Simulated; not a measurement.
# Ba2Cr2S3, r2SCAN: a self-consistent calculation at fixed positions

Program: an electronic-structure code (development build), plane waves with its own PAW datasets. The cell is a crystal's, with a point defect. It was generated, and needn't be a real material.

## Input

Lengths are in Å, energies in eV and positions fractional. Keys for the starting density, mixing and convergence are left out.

```yaml
crystal:
  lattice:
    - [4.25106, 0.000625, -0.002467]
    - [0.000703, 4.793179, -0.001905]
    - [-0.005468, -0.003753, 9.406103]
  atoms:
    - { symbol: Ba, position: [0.234657, 0.740663, 0.317089] }
    - { symbol: Ba, position: [0.73305, 0.218285, 0.669317] }
    - { symbol: Cr, position: [0.760871, 0.252103, 0.088368], spin: 3.0 }
    - { symbol: Cr, position: [0.247991, 0.735903, 0.871302], spin: 3.0 }
    - { symbol: S, position: [0.800264, 0.780053, 0.061063] }
    - { symbol: S, position: [0.716539, 0.252414, 0.345636] }
    - { symbol: S, position: [0.259974, 0.689572, 0.672535] }
kpoints:
  mp_grid: { grid: [4, 4, 2], shift: [0.0, 0.5, 0.0] }
magnetization:
  spin_polarized: true
scf:
  occupations: { method: fermi_dirac }
hamiltonian:
  pseudopotentials: { kind: paw }
  xc: r2scan
total_charge: 1
basis:
  ecutwfc: 500
```

## Result

- Free energy: -21427.5955 eV per cell, -3061.0851 eV per atom (its zero depends on the PAW datasets)
- Energy extrapolated to zero smearing: -21427.5494 eV per cell
- Valence electrons: 65
- k-points at the start of the run: 16
- Spin: collinear
- Total spin moment of the cell: about 0.1 μB

Electrons near each atom are the smooth valence density's integral over a sphere (radii in Å: Ba 1.40, Cr 1.40, S 1.32). The spheres may overlap, only waves up to 11 Å⁻¹ are summed, and the values aren't ionic charges. The spin moments are the program's own, from other spheres that don't overlap.

| Atom | Electrons | Spin moment, μB |
|---|---|---|
| Ba 1 | 7.32 | 0.01 |
| Ba 2 | 7.32 | -0.03 |
| Cr 3 | 12.99 | 3.37 |
| Cr 4 | 13.49 | -2.80 |
| S 5 | 5.39 | -0.03 |
| S 6 | 5.35 | -0.03 |
| S 7 | 5.83 | 0.04 |

Long-wave Fourier components of the smooth valence density, as its integral over the cell times exp(-iG·r), in electrons:

| h k l | d, Å | Re | Im |
|---|---|---|---|
| 0 0 1 | 9.406 | 12.0 | 0.44 |
| 0 1 0 | 4.793 | -1.24 | 4.14 |
| 0 0 2 | 4.703 | -3.71 | -1.83 |
| 0 1 -1 | 4.272 | 9.82 | 3.90 |
| 0 1 1 | 4.269 | -9.23 | 1.89 |
| 1 0 0 | 4.251 | 1.00 | 3.78 |
| 1 0 -1 | 3.876 | -9.88 | 5.46 |
| 1 0 1 | 3.872 | 14.8 | 3.08 |
| 0 1 -2 | 3.358 | 18.7 | -2.75 |
| 0 1 2 | 3.356 | -16.9 | -5.05 |
| 1 1 0 | 3.181 | 29.9 | 4.88 |
| 1 -1 0 | 3.180 | -29.6 | 1.73 |
| 1 0 -2 | 3.155 | -19.9 | 8.80 |
| 1 0 2 | 3.152 | 22.3 | 6.98 |

This state isn't known to be the ground state.
